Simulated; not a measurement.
# Sr3Fe2Cl2Sn5, r2SCAN: a self-consistent calculation at fixed positions

Program: an electronic-structure code (development build), plane waves with its own PAW datasets. The cell is a known structure type with other elements put in, then strained and with its atoms displaced. It was generated, and needn't be a real material.

## Input

Lengths are in Å, energies in eV and positions fractional. Keys for the starting density, mixing and convergence are left out.

```yaml
crystal:
  lattice:
    - [0.052844, 4.599141, -0.088546]
    - [4.374927, 0.052844, -0.11081]
    - [2.548198, 2.593136, -13.959833]
  atoms:
    - { symbol: Sr, position: [0.499781, 0.497058, 0.997731] }
    - { symbol: Sr, position: [0.35036, 0.357099, 0.314178] }
    - { symbol: Sr, position: [0.657621, 0.659022, 0.687095] }
    - { symbol: Fe, position: [0.082139, 0.059756, 0.844942] }
    - { symbol: Fe, position: [0.940415, 0.928179, 0.152008] }
    - { symbol: Cl, position: [0.197101, 0.204431, 0.585137] }
    - { symbol: Cl, position: [0.809251, 0.800152, 0.407517] }
    - { symbol: Sn, position: [0.998775, 0.997161, 0.999051] }
    - { symbol: Sn, position: [0.595605, 0.098366, 0.825114] }
    - { symbol: Sn, position: [0.088161, 0.586668, 0.825833] }
    - { symbol: Sn, position: [0.416339, 0.89406, 0.181488] }
    - { symbol: Sn, position: [0.914868, 0.41586, 0.177401] }
kpoints:
  mp_grid: { grid: [4, 4, 2], shift: [0.5, 0.0, 0.5] }
magnetization:
  spin_polarized: false
scf:
  occupations: { method: fermi_dirac }
  lower_state_search: "off"
hamiltonian:
  pseudopotentials: { kind: paw }
  xc: r2scan
basis:
  ecutwfc: 500
```

## Result

- Free energy: -51996.6714 eV per cell, -4333.0560 eV per atom (its zero depends on the PAW datasets)
- Energy extrapolated to zero smearing: -51996.5604 eV per cell
- Valence electrons: 146
- k-points at the start of the run: 16
- Spin: not polarised

Electrons near each atom are the smooth valence density's integral over a sphere (radii in Å: Sr 1.40, Fe 1.40, Cl 1.28, Sn 1.40). The spheres may overlap, only waves up to 11 Å⁻¹ are summed, and the values aren't ionic charges.

| Atom | Electrons |
|---|---|
| Sr 1 | 8.23 |
| Sr 2 | 8.16 |
| Sr 3 | 8.12 |
| Fe 4 | 17.12 |
| Fe 5 | 17.07 |
| Cl 6 | 6.17 |
| Cl 7 | 6.17 |
| Sn 8 | 12.97 |
| Sn 9 | 12.73 |
| Sn 10 | 12.87 |
| Sn 11 | 12.72 |
| Sn 12 | 12.82 |

Long-wave Fourier components of the smooth valence density, as its integral over the cell times exp(-iG·r), in electrons:

| h k l | d, Å | Re | Im |
|---|---|---|---|
| 0 0 1 | 13.840 | 46.1 | -0.22 |
| 0 0 2 | 6.920 | -26.0 | 1.47 |
| 0 0 3 | 4.613 | -38.2 | 1.60 |
| 1 0 1 | 4.561 | 22.9 | -0.51 |
| 1 0 0 | 4.506 | 25.1 | -1.10 |
| 0 1 1 | 4.349 | 24.0 | 1.92 |
| 0 1 0 | 4.285 | 23.2 | 1.89 |
| 1 0 2 | 4.177 | 11.9 | -0.84 |
| 1 0 -1 | 4.053 | 13.1 | -0.21 |
| 0 1 2 | 4.026 | 11.7 | -0.91 |
| 0 1 -1 | 3.877 | 10.8 | -0.20 |
| 1 0 3 | 3.603 | -9.43 | 0.24 |
| 0 1 3 | 3.514 | -9.73 | -0.74 |
| 1 0 -2 | 3.472 | -7.17 | 1.10 |

This state isn't known to be the ground state.
